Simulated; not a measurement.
# Ca8In4, r2SCAN: a self-consistent calculation at fixed positions

Program: an electronic-structure code (development build), plane waves with its own PAW datasets. The cell is strained, with displaced atoms. It was generated, and needn't be a real material.

## Input

Lengths are in Å, energies in eV and positions fractional. Keys for the starting density, mixing and convergence are left out.

```yaml
crystal:
  lattice:
    - [7.296317, -0.011212, -0.005817]
    - [-0.008278, 5.378569, -0.018279]
    - [-0.007988, -0.033996, 10.050179]
  atoms:
    - { symbol: Ca, position: [0.035833, 0.26009, 0.700696] }
    - { symbol: Ca, position: [0.473563, 0.730652, 0.200238] }
    - { symbol: Ca, position: [0.52061, 0.254836, 0.799909] }
    - { symbol: Ca, position: [0.961325, 0.749829, 0.299656] }
    - { symbol: In, position: [0.227423, 0.243512, 0.386906] }
    - { symbol: In, position: [0.280776, 0.74969, 0.887835] }
    - { symbol: In, position: [0.718245, 0.257947, 0.110655] }
    - { symbol: In, position: [0.772239, 0.746618, 0.617374] }
    - { symbol: Ca, position: [0.178811, 0.26327, 0.069065] }
    - { symbol: Ca, position: [0.336218, 0.747932, 0.56586] }
    - { symbol: Ca, position: [0.668522, 0.247164, 0.433548] }
    - { symbol: Ca, position: [0.808353, 0.746605, 0.930475] }
kpoints:
  mp_grid: { grid: [3, 4, 2], shift: [0.0, 0.0, 0.0] }
magnetization:
  spin_polarized: false
scf:
  occupations: { method: fermi_dirac }
  lower_state_search: "off"
hamiltonian:
  pseudopotentials: { kind: paw }
  xc: r2scan
basis:
  ecutwfc: 500
```

## Result

- Free energy: -37026.2259 eV per cell, -3085.5188 eV per atom (its zero depends on the PAW datasets)
- Energy extrapolated to zero smearing: -37026.0756 eV per cell
- Valence electrons: 132
- k-points at the start of the run: 14
- Spin: not polarised

Electrons near each atom are the smooth valence density's integral over a sphere (radii in Å: Ca 1.40, In 1.40). The spheres may overlap, only waves up to 11 Å⁻¹ are summed, and the values aren't ionic charges.

| Atom | Electrons |
|---|---|
| Ca 1 | 8.33 |
| Ca 2 | 8.35 |
| Ca 3 | 8.35 |
| Ca 4 | 8.33 |
| In 5 | 11.48 |
| In 6 | 11.48 |
| In 7 | 11.48 |
| In 8 | 11.49 |
| Ca 9 | 8.36 |
| Ca 10 | 8.37 |
| Ca 11 | 8.37 |
| Ca 12 | 8.37 |

Long-wave Fourier components of the smooth valence density, as its integral over the cell times exp(-iG·r), in electrons:

| h k l | d, Å | Re | Im |
|---|---|---|---|
| 0 0 1 | 10.050 | 0.28 | 0.34 |
| 1 0 0 | 7.296 | -3.48 | 0.24 |
| 1 0 -1 | 5.909 | -2.30 | 0.52 |
| 1 0 1 | 5.900 | -1.96 | -0.03 |
| 0 1 0 | 5.378 | -2.87 | 0.00 |
| 0 0 2 | 5.025 | 1.53 | 0.07 |
| 0 1 -1 | 4.755 | 9.36 | -0.12 |
| 0 1 1 | 4.729 | -12.4 | 0.28 |
| 1 -1 0 | 4.336 | 2.57 | 0.31 |
| 1 1 0 | 4.323 | -1.71 | -0.87 |
| 1 0 -2 | 4.142 | -17.2 | 0.16 |
| 1 0 2 | 4.135 | 14.5 | -0.30 |
| 1 -1 1 | 3.988 | -8.37 | -0.11 |
| 1 1 -1 | 3.980 | 6.98 | 1.46 |

This state isn't known to be the ground state.
